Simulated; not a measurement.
# Y4As4Dy4, a composed functional +U: a self-consistent calculation at fixed positions

Program: an electronic-structure code (development build), plane waves with its own PAW datasets. The cell is a known structure type with other elements put in, at an estimated volume. It was generated, and needn't be a real material.

## Input

Lengths are in Å, energies in eV and positions fractional. Keys for the starting density, mixing and convergence are left out.

```yaml
crystal:
  lattice:
    - [7.850866, 0.0, 0.0]
    - [0.0, 4.488636, 0.0]
    - [0.0, 0.0, 7.673951]
  atoms:
    - { symbol: "Y", position: [0.9982, 0.25, 0.7278] }
    - { symbol: "Y", position: [0.5018, 0.75, 0.2278] }
    - { symbol: "Y", position: [0.4982, 0.25, 0.7722] }
    - { symbol: "Y", position: [0.0018, 0.75, 0.2722] }
    - { symbol: As, position: [0.2361, 0.25, 0.0875] }
    - { symbol: As, position: [0.2639, 0.75, 0.5875] }
    - { symbol: As, position: [0.7361, 0.25, 0.4125] }
    - { symbol: As, position: [0.7639, 0.75, 0.9125] }
    - { symbol: Dy, position: [0.2788, 0.25, 0.4242] }
    - { symbol: Dy, position: [0.2212, 0.75, 0.9242] }
    - { symbol: Dy, position: [0.7788, 0.25, 0.0758] }
    - { symbol: Dy, position: [0.7212, 0.75, 0.5758] }
kpoints:
  mp_grid: { grid: [3, 4, 3], shift: [0.5, 0.5, 0.5] }
magnetization:
  spin_polarized: false
scf:
  occupations: { method: fermi_dirac }
hamiltonian:
  pseudopotentials: { kind: paw }
  xc: { exchange: { b88: 0.45, rpbe: 0.55 }, correlation: vwn5 }
  hubbard:
    projectors: all-electron-ortho-atomic
    sites: [{ species: Dy, l: f, u_eff: 5.77 }]
basis:
  ecutwfc: 420
```

## Result

- Free energy: -78008.7449 eV per cell, -6500.7287 eV per atom (its zero depends on the PAW datasets)
- Energy extrapolated to zero smearing: -78008.5443 eV per cell
- Valence electrons: 184
- k-points at the start of the run: 8
- Spin: not polarised

Electrons near each atom are the smooth valence density's integral over a sphere (radii in Å: Y 1.40, As 1.40, Dy 1.40). The spheres may overlap, only waves up to 11 Å⁻¹ are summed, and the values aren't ionic charges.

| Atom | Electrons |
|---|---|
| Y 1 | 9.00 |
| Y 2 | 9.00 |
| Y 3 | 9.00 |
| Y 4 | 9.00 |
| As 5 | 14.47 |
| As 6 | 14.47 |
| As 7 | 14.47 |
| As 8 | 14.47 |
| Dy 9 | 18.42 |
| Dy 10 | 18.42 |
| Dy 11 | 18.42 |
| Dy 12 | 18.42 |

Eigenvalues of the Hubbard occupation matrices (for one spin):

- Dy 9 4f: 0.00 0.01 0.98 0.98 0.99 0.99 0.99
- Dy 10 4f: 0.00 0.01 0.98 0.98 0.99 0.99 0.99
- Dy 11 4f: 0.00 0.01 0.98 0.98 0.99 0.99 0.99
- Dy 12 4f: 0.00 0.01 0.98 0.98 0.99 0.99 0.99

Long-wave Fourier components of the smooth valence density, as its integral over the cell times exp(-iG·r), in electrons:

| h k l | d, Å | Re | Im |
|---|---|---|---|
| 1 0 1 | 5.488 | 10.1 | 0.00 |
| 1 0 -1 | 5.488 | 10.1 | 0.00 |
| 2 0 0 | 3.925 | -75.4 | 0.00 |
| 0 1 1 | 3.874 | -25.0 | 0.00 |
| 0 1 -1 | 3.874 | 25.0 | 0.00 |
| 0 0 2 | 3.837 | 29.9 | 0.00 |
| 2 0 1 | 3.495 | 4.55 | 0.00 |
| 2 0 -1 | 3.495 | -4.55 | 0.00 |
| 1 1 1 | 3.474 | 11.4 | 0.00 |
| 1 1 -1 | 3.474 | 11.4 | 0.00 |
| 1 -1 1 | 3.474 | -11.4 | 0.00 |
| 1 -1 -1 | 3.474 | -11.4 | 0.00 |
| 1 0 2 | 3.447 | 5.69 | 0.00 |
| 1 0 -2 | 3.447 | -5.69 | 0.00 |

A later search on this cell and these settings reached a state 1.6 meV per atom lower, so the state above isn't the ground state.
